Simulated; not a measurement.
# Ti3Si4, PBE: a self-consistent calculation at fixed positions

Program: an electronic-structure code (development build), plane waves with its own PAW datasets. The cell is a known structure type with other elements put in, then strained and with its atoms displaced. It was generated, and needn't be a real material.

## Input

Lengths are in Å, energies in eV and positions fractional. Keys for the starting density, mixing and convergence are left out.

```yaml
crystal:
  lattice:
    - [0.063606, 0.063121, 3.488534]
    - [3.801108, 0.039752, 0.067012]
    - [1.957878, 8.58483, -1.561662]
  atoms:
    - { symbol: Ti, position: [0.166844, 0.895991, 0.302771] }
    - { symbol: Ti, position: [0.809223, 0.156643, 0.623375] }
    - { symbol: Ti, position: [0.530836, 0.94949, 0.005057] }
    - { symbol: Si, position: [0.927501, 0.521946, 0.892311] }
    - { symbol: Si, position: [0.059681, 0.411261, 0.103575] }
    - { symbol: Si, position: [0.33951, 0.596402, 0.755285] }
    - { symbol: Si, position: [0.637032, 0.402072, 0.238153] }
kpoints:
  mp_grid: { grid: [5, 5, 2], shift: [0.5, 0.5, 0.0] }
magnetization:
  spin_polarized: false
scf:
  occupations: { method: fermi_dirac }
  lower_state_search: "off"
hamiltonian:
  pseudopotentials: { kind: paw }
  xc: pbe
basis:
  ecutwfc: 420
```

## Result

- Free energy: -10038.7356 eV per cell, -1434.1051 eV per atom (its zero depends on the PAW datasets)
- Energy extrapolated to zero smearing: -10038.6408 eV per cell
- Valence electrons: 52
- k-points at the start of the run: 26
- Spin: not polarised

Electrons near each atom are the smooth valence density's integral over a sphere (radii in Å: Ti 1.40, Si 1.40). The spheres may overlap, only waves up to 11 Å⁻¹ are summed, and the values aren't ionic charges.

| Atom | Electrons |
|---|---|
| Ti 1 | 11.02 |
| Ti 2 | 10.54 |
| Ti 3 | 11.08 |
| Si 4 | 4.64 |
| Si 5 | 4.89 |
| Si 6 | 3.91 |
| Si 7 | 4.10 |

Long-wave Fourier components of the smooth valence density, as its integral over the cell times exp(-iG·r), in electrons:

| h k l | d, Å | Re | Im |
|---|---|---|---|
| 0 0 1 | 8.591 | 5.36 | -3.07 |
| 0 0 2 | 4.296 | -1.21 | -4.30 |
| 0 1 1 | 3.725 | 6.79 | 1.79 |
| 0 1 0 | 3.694 | 13.2 | 0.07 |
| 1 0 0 | 3.439 | 0.09 | 2.00 |
| 1 0 -1 | 3.393 | 0.91 | 0.02 |
| 0 1 2 | 3.195 | -6.05 | -2.55 |
| 0 1 -1 | 3.137 | -6.53 | 8.12 |
| 1 0 1 | 3.025 | -18.1 | -2.50 |
| 1 0 -2 | 2.932 | -17.9 | 6.47 |
| 0 0 3 | 2.864 | 16.5 | 8.22 |
| 1 1 0 | 2.615 | 5.57 | -2.25 |
| 0 1 3 | 2.574 | 15.6 | 6.46 |
| 1 1 1 | 2.530 | -17.0 | -2.28 |

This state isn't known to be the ground state.
